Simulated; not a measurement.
# TiC2N2, a composed functional: a self-consistent calculation at fixed positions

Program: an electronic-structure code (development build), plane waves with its own PAW datasets. The system is an isolated atom, molecule or cluster in a periodic box.

## Input

Lengths are in Å, energies in eV and positions fractional. Keys for the starting density, mixing and convergence are left out.

```yaml
crystal:
  lattice:
    - [12.778143, 0.0, 0.0]
    - [0.0, 9.477403, 0.0]
    - [0.0, 0.0, 14.53593]
  atoms:
    - { symbol: Ti, position: [0.496057058, 0.502518582, 0.495789676] }
    - { symbol: C, position: [0.601198065, 0.487518268, 0.631365423] }
    - { symbol: "N", position: [0.650346828, 0.471428562, 0.692629348] }
    - { symbol: C, position: [0.399929012, 0.520225521, 0.375246753] }
    - { symbol: "N", position: [0.349653172, 0.528571438, 0.307370652] }
kpoints:
  mp_grid: { grid: [1, 1, 1], shift: [0.0, 0.0, 0.0] }
magnetization:
  spin_polarized: false
scf:
  occupations: { method: fermi_dirac }
  lower_state_search: "off"
hamiltonian:
  pseudopotentials: { kind: paw }
  xc: { exchange: slater, correlation: lda }
basis:
  ecutwfc: 420
```

## Result

- Free energy: -3675.2821 eV per cell, -735.0564 eV per atom (its zero depends on the PAW datasets)
- Energy extrapolated to zero smearing: -3675.0347 eV per cell
- Valence electrons: 30
- k-points at the start of the run: 1
- Spin: not polarised

Electrons near each atom are the smooth valence density's integral over a sphere (radii in Å: Ti 1.40, C 1.06, N 1.02). The spheres may overlap, only waves up to 11 Å⁻¹ are summed, and the values aren't ionic charges.

| Atom | Electrons |
|---|---|
| Ti 1 | 10.47 |
| C 2 | 4.81 |
| N 3 | 5.36 |
| C 4 | 4.56 |
| N 5 | 5.13 |

Long-wave Fourier components of the smooth valence density, as its integral over the cell times exp(-iG·r), in electrons:

| h k l | d, Å | Re | Im |
|---|---|---|---|
| 0 0 1 | 14.536 | -20.1 | -0.11 |
| 1 0 0 | 12.778 | -23.3 | -0.20 |
| 1 0 1 | 9.597 | 6.06 | 0.47 |
| 1 0 -1 | 9.597 | 28.0 | 0.13 |
| 0 1 0 | 9.477 | -28.2 | 0.35 |
| 0 1 1 | 7.939 | 21.2 | -0.21 |
| 0 1 -1 | 7.939 | 16.8 | -0.41 |
| 1 1 0 | 7.612 | 23.9 | -0.13 |
| 1 -1 0 | 7.612 | 20.1 | 0.49 |
| 0 0 2 | 7.268 | 2.66 | 0.51 |
| 1 1 1 | 6.744 | -8.06 | -0.21 |
| 1 1 -1 | 6.744 | -25.8 | 0.20 |
| 1 -1 1 | 6.744 | -3.71 | -0.65 |
| 1 -1 -1 | 6.744 | -27.0 | -0.46 |

This state isn't known to be the ground state.
